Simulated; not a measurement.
# Be2Cl2Fe2, PBE with spin-orbit coupling: a self-consistent calculation at fixed positions

Program: an electronic-structure code (development build), plane waves with its own PAW datasets. The cell is a known structure type with other elements put in, at an estimated volume. It was generated, and needn't be a real material.

## Input

Lengths are in Å, energies in eV and positions fractional. Keys for the starting density, mixing and convergence are left out.

```yaml
crystal:
  lattice:
    - [3.74352775, 0.0, 0.0]
    - [0.0, 3.32329586, 0.0]
    - [0.0, 0.0, 7.95475033]
  atoms:
    - { symbol: Be, position: [0.75, 0.75, 0.9446] }
    - { symbol: Be, position: [0.25, 0.25, 0.0554] }
    - { symbol: Cl, position: [0.25, 0.25, 0.66804] }
    - { symbol: Cl, position: [0.75, 0.75, 0.33196] }
    - { symbol: Fe, position: [0.25, 0.75, 0.88068], spin: 4, spin_axis: [0.704, 0.32946, -0.62915] }
    - { symbol: Fe, position: [0.75, 0.25, 0.11932], spin: 4, spin_axis: [0.704, 0.32946, -0.62915] }
kpoints:
  mp_grid: { grid: [5, 5, 3], shift: [0.5, 0.0, 0.5] }
magnetization:
  noncollinear: true
  spin_orbit: true
scf:
  occupations: { method: methfessel_paxton, width: 0.1236 }
hamiltonian:
  pseudopotentials: { kind: paw_fr }
  xc: pbe
basis:
  ecutwfc: 420
```

## Result

- Free energy: -11303.9729 eV per cell, -1883.9955 eV per atom (its zero depends on the PAW datasets)
- Energy extrapolated to zero smearing: -11303.9729 eV per cell
- Valence electrons: 50
- k-points at the start of the run: 38
- Spin: spinor wavefunctions
- Total spin moment of the cell: about (0.1, 4.7, -0.8) μB

Electrons near each atom are the smooth valence density's integral over a sphere (radii in Å: Be 1.31, Cl 1.28, Fe 1.40). The spheres may overlap, only waves up to 11 Å⁻¹ are summed, and the values aren't ionic charges. The spin moments are the program's own, under a smooth weight round each atom that overlaps its neighbours', so an atom can show some of a neighbour's spin and they needn't add up to the total.

| Atom | Electrons | Spin moment (x, y, z), μB |
|---|---|---|
| Be 1 | 2.75 | 0.00, 0.16, -0.03 |
| Be 2 | 2.75 | 0.00, 0.16, -0.03 |
| Cl 3 | 6.20 | 0.00, 0.14, -0.03 |
| Cl 4 | 6.20 | 0.00, 0.14, -0.03 |
| Fe 5 | 15.93 | 0.06, 2.19, -0.38 |
| Fe 6 | 15.93 | 0.06, 2.19, -0.38 |

Long-wave Fourier components of the smooth valence density, as its integral over the cell times exp(-iG·r), in electrons:

| h k l | d, Å | Re | Im |
|---|---|---|---|
| 0 0 1 | 7.955 | 19.0 | 0.00 |
| 0 0 2 | 3.977 | -1.16 | 0.00 |
| 1 0 1 | 3.387 | 22.9 | 0.00 |
| 1 0 -1 | 3.387 | -22.9 | 0.00 |
| 0 1 1 | 3.066 | -9.71 | 0.00 |
| 0 1 -1 | 3.066 | 9.71 | 0.00 |
| 1 0 2 | 2.726 | 15.8 | 0.00 |
| 1 0 -2 | 2.726 | -15.8 | 0.00 |
| 0 0 3 | 2.652 | -6.72 | 0.00 |
| 0 1 2 | 2.550 | -25.5 | 0.00 |
| 0 1 -2 | 2.550 | 25.5 | 0.00 |
| 1 1 0 | 2.485 | 14.6 | 0.00 |
| 1 -1 0 | 2.485 | -14.6 | 0.00 |
| 1 1 1 | 2.372 | 16.1 | 0.00 |

This state isn't known to be the ground state.
